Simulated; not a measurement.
# Y4W2Si4C2, r2SCAN: a self-consistent calculation at fixed positions

Program: an electronic-structure code (development build), plane waves with its own PAW datasets. The cell is a known structure type with other elements put in, then strained and with its atoms displaced. It was generated, and needn't be a real material.

## Input

Lengths are in Å, energies in eV and positions fractional. Keys for the starting density, mixing and convergence are left out.

```yaml
crystal:
  lattice:
    - [6.923825, -0.01448, -0.096286]
    - [-0.01448, 6.880659, 0.053821]
    - [-0.058114, 0.032484, 4.268864]
  atoms:
    - { symbol: "Y", position: [0.179364, 0.656299, 0.50139] }
    - { symbol: "Y", position: [0.320222, 0.179189, 0.521745] }
    - { symbol: "Y", position: [0.816858, 0.319976, 0.468517] }
    - { symbol: "Y", position: [0.675032, 0.82043, 0.522031] }
    - { symbol: W, position: [0.994767, 0.994112, 0.00816] }
    - { symbol: W, position: [0.494839, 0.505293, 0.020011] }
    - { symbol: Si, position: [0.600023, 0.126715, 0.985332] }
    - { symbol: Si, position: [0.87911, 0.630081, 0.011588] }
    - { symbol: Si, position: [0.382909, 0.856838, 0.014811] }
    - { symbol: Si, position: [0.121178, 0.380562, 0.978996] }
    - { symbol: C, position: [0.010423, 0.981138, 0.515325] }
    - { symbol: C, position: [0.526028, 0.49805, 0.500683] }
kpoints:
  mp_grid: { grid: [3, 3, 4], shift: [0.5, 0.5, 0.5] }
magnetization:
  spin_polarized: false
scf:
  occupations: { method: fermi_dirac }
  lower_state_search: "off"
hamiltonian:
  pseudopotentials: { kind: paw }
  xc: r2scan
basis:
  ecutwfc: 500
```

## Result

- Free energy: -39300.4988 eV per cell, -3275.0416 eV per atom (its zero depends on the PAW datasets)
- Energy extrapolated to zero smearing: -39300.4458 eV per cell
- Valence electrons: 96
- k-points at the start of the run: 18
- Spin: not polarised

Electrons near each atom are the smooth valence density's integral over a sphere (radii in Å: Y 1.40, W 1.40, Si 1.40, C 1.06). The spheres may overlap, only waves up to 11 Å⁻¹ are summed, and the values aren't ionic charges.

| Atom | Electrons |
|---|---|
| Y 1 | 9.05 |
| Y 2 | 9.02 |
| Y 3 | 9.03 |
| Y 4 | 9.04 |
| W 5 | 12.43 |
| W 6 | 12.56 |
| Si 7 | 3.56 |
| Si 8 | 3.58 |
| Si 9 | 3.60 |
| Si 10 | 3.58 |
| C 11 | 3.80 |
| C 12 | 3.86 |

Long-wave Fourier components of the smooth valence density, as its integral over the cell times exp(-iG·r), in electrons:

| h k l | d, Å | Re | Im |
|---|---|---|---|
| 1 0 0 | 6.922 | -0.69 | 0.06 |
| 0 1 0 | 6.880 | -1.47 | 0.96 |
| 1 -1 0 | 4.889 | 17.0 | 0.61 |
| 1 1 0 | 4.870 | 16.2 | 1.14 |
| 0 0 1 | 4.267 | -6.64 | -0.70 |
| 1 0 -1 | 3.678 | -1.13 | -0.01 |
| 0 1 1 | 3.652 | 0.04 | 3.06 |
| 0 1 -1 | 3.602 | 1.41 | -1.27 |
| 1 0 1 | 3.589 | 1.39 | -0.55 |
| 2 0 0 | 3.461 | 7.54 | -0.52 |
| 0 2 0 | 3.440 | 7.87 | -0.24 |
| 1 -1 -1 | 3.264 | 12.5 | -0.33 |
| 1 1 -1 | 3.223 | 13.7 | 3.98 |
| 1 1 1 | 3.196 | 11.4 | -3.15 |

This state isn't known to be the ground state.
